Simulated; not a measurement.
# Te6Ga6, r2SCAN: a self-consistent calculation at fixed positions

Program: an electronic-structure code (development build), plane waves with its own PAW datasets. The cell matches entry 2107252 of the Crystallography Open Database, at 1.030 times its volume per atom.

## Input

Lengths are in Å, energies in eV and positions fractional. Keys for the starting density, mixing and convergence are left out.

```yaml
crystal:
  lattice:
    - [0.0, 4.117563, 0.0]
    - [8.788579, -2.058782, 0.0]
    - [-2.633897, 0.0, -10.228039]
  atoms:
    - { symbol: Te, position: [0.45971, 0.91942, 0.17264] }
    - { symbol: Te, position: [0.54029, 0.08058, 0.82736] }
    - { symbol: Te, position: [0.15659, 0.31318, 0.55126] }
    - { symbol: Te, position: [0.84341, 0.68682, 0.44874] }
    - { symbol: Ga, position: [0.75885, 0.5177, 0.1994] }
    - { symbol: Ga, position: [0.24115, 0.4823, 0.8006] }
    - { symbol: Ga, position: [0.43676, 0.87352, 0.4173] }
    - { symbol: Ga, position: [0.56324, 0.12648, 0.5827] }
    - { symbol: Te, position: [0.15828, 0.31656, 0.17774] }
    - { symbol: Te, position: [0.84172, 0.68344, 0.82226] }
    - { symbol: Ga, position: [0.86261, 0.72522, 0.0809] }
    - { symbol: Ga, position: [0.13739, 0.27478, 0.9191] }
kpoints:
  mp_grid: { grid: [5, 2, 2], shift: [0.0, 0.0, 0.5] }
magnetization:
  spin_polarized: false
scf:
  occupations: { method: fermi_dirac, width: 0.0218 }
  lower_state_search: "off"
hamiltonian:
  pseudopotentials: { kind: paw }
  xc: r2scan
basis:
  ecutwfc: 500
```

## Result

- Free energy: -64715.7905 eV per cell, -5392.9825 eV per atom (its zero depends on the PAW datasets)
- Energy extrapolated to zero smearing: -64715.7905 eV per cell
- Valence electrons: 174
- k-points at the start of the run: 10
- Spin: not polarised

Electrons near each atom are the smooth valence density's integral over a sphere (radii in Å: Te 1.40, Ga 1.40). The spheres may overlap, only waves up to 11 Å⁻¹ are summed, and the values aren't ionic charges.

| Atom | Electrons |
|---|---|
| Te 1 | 14.13 |
| Te 2 | 14.13 |
| Te 3 | 14.16 |
| Te 4 | 14.16 |
| Ga 5 | 12.02 |
| Ga 6 | 12.02 |
| Ga 7 | 11.98 |
| Ga 8 | 11.98 |
| Te 9 | 14.14 |
| Te 10 | 14.14 |
| Ga 11 | 12.02 |
| Ga 12 | 12.02 |

Long-wave Fourier components of the smooth valence density, as its integral over the cell times exp(-iG·r), in electrons:

| h k l | d, Å | Re | Im |
|---|---|---|---|
| 0 0 1 | 10.228 | 6.63 | 0.00 |
| 0 1 0 | 8.511 | -8.56 | 0.00 |
| 0 1 -1 | 7.530 | -27.9 | 0.00 |
| 0 1 1 | 5.863 | 10.9 | 0.00 |
| 0 0 2 | 5.114 | -4.74 | 0.00 |
| 0 1 -2 | 4.964 | 25.5 | 0.00 |
| 0 2 -1 | 4.331 | -27.4 | 0.00 |
| 0 2 0 | 4.255 | -20.0 | 0.00 |
| 1 0 0 | 4.002 | -1.48 | 0.00 |
| 1 -1 0 | 4.002 | -1.48 | 0.00 |
| 0 1 2 | 3.968 | -4.58 | 0.00 |
| 1 0 -1 | 3.803 | 4.65 | 0.00 |
| 1 -1 1 | 3.803 | 4.64 | 0.00 |
| 0 2 -2 | 3.765 | -48.7 | 0.00 |

This state isn't known to be the ground state.
